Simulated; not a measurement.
# BaDy6Cr, LDA: a self-consistent calculation at fixed positions

Program: an electronic-structure code (development build), plane waves with its own PAW datasets. The cell is disordered. It was generated, and needn't be a real material.

## Input

Lengths are in Å, energies in eV and positions fractional. Keys for the starting density, mixing and convergence are left out.

```yaml
crystal:
  lattice:
    - [6.561569, -0.936295, -0.186759]
    - [-0.62564, 5.27753, 0.685355]
    - [0.548556, -0.641399, 6.705683]
  atoms:
    - { symbol: Ba, position: [0.33119, 0.116124, 0.754065] }
    - { symbol: Dy, position: [0.483493, 0.699557, 0.309384] }
    - { symbol: Dy, position: [0.943668, 0.394513, 0.095022] }
    - { symbol: Dy, position: [0.882407, 0.98428, 0.510988] }
    - { symbol: Dy, position: [0.647062, 0.652764, 0.874766] }
    - { symbol: Dy, position: [0.280295, 0.131814, 0.228868] }
    - { symbol: Dy, position: [0.100629, 0.549393, 0.625518] }
    - { symbol: Cr, position: [0.69781, 0.399613, 0.501706] }
kpoints:
  mp_grid: { grid: [3, 4, 3], shift: [0.0, 0.5, 0.5] }
magnetization:
  spin_polarized: false
scf:
  occupations: { method: fermi_dirac }
  lower_state_search: "off"
hamiltonian:
  pseudopotentials: { kind: paw }
  xc: lda
basis:
  ecutwfc: 420
```

## Result

- Free energy: -71423.4201 eV per cell, -8927.9275 eV per atom (its zero depends on the PAW datasets)
- Energy extrapolated to zero smearing: -71421.3511 eV per cell
- Valence electrons: 144
- k-points at the start of the run: 18
- Spin: not polarised

Electrons near each atom are the smooth valence density's integral over a sphere (radii in Å: Ba 1.40, Dy 1.40, Cr 1.40). The spheres may overlap, only waves up to 11 Å⁻¹ are summed, and the values aren't ionic charges.

| Atom | Electrons |
|---|---|
| Ba 1 | 7.55 |
| Dy 2 | 18.10 |
| Dy 3 | 17.93 |
| Dy 4 | 18.14 |
| Dy 5 | 18.03 |
| Dy 6 | 18.07 |
| Dy 7 | 18.12 |
| Cr 8 | 13.29 |

Long-wave Fourier components of the smooth valence density, as its integral over the cell times exp(-iG·r), in electrons:

| h k l | d, Å | Re | Im |
|---|---|---|---|
| 0 0 1 | 6.738 | -20.0 | -9.90 |
| 1 0 0 | 6.388 | 4.51 | 7.90 |
| 0 1 0 | 5.172 | -20.8 | 2.09 |
| 1 0 1 | 4.819 | -18.4 | 6.43 |
| 1 -1 0 | 4.656 | 9.24 | 5.71 |
| 1 0 -1 | 4.472 | 5.72 | -12.6 |
| 0 1 1 | 4.190 | -20.4 | -14.6 |
| 0 1 -1 | 4.021 | 2.77 | 6.54 |
| 1 -1 1 | 3.860 | 5.09 | -5.96 |
| 1 -1 -1 | 3.802 | -4.72 | -3.20 |
| 1 1 0 | 3.589 | -12.6 | -31.4 |
| 0 0 2 | 3.369 | 1.21 | -8.92 |
| 1 1 1 | 3.265 | -46.5 | -28.0 |
| 2 0 0 | 3.194 | 2.55 | 1.38 |

This state isn't known to be the ground state.
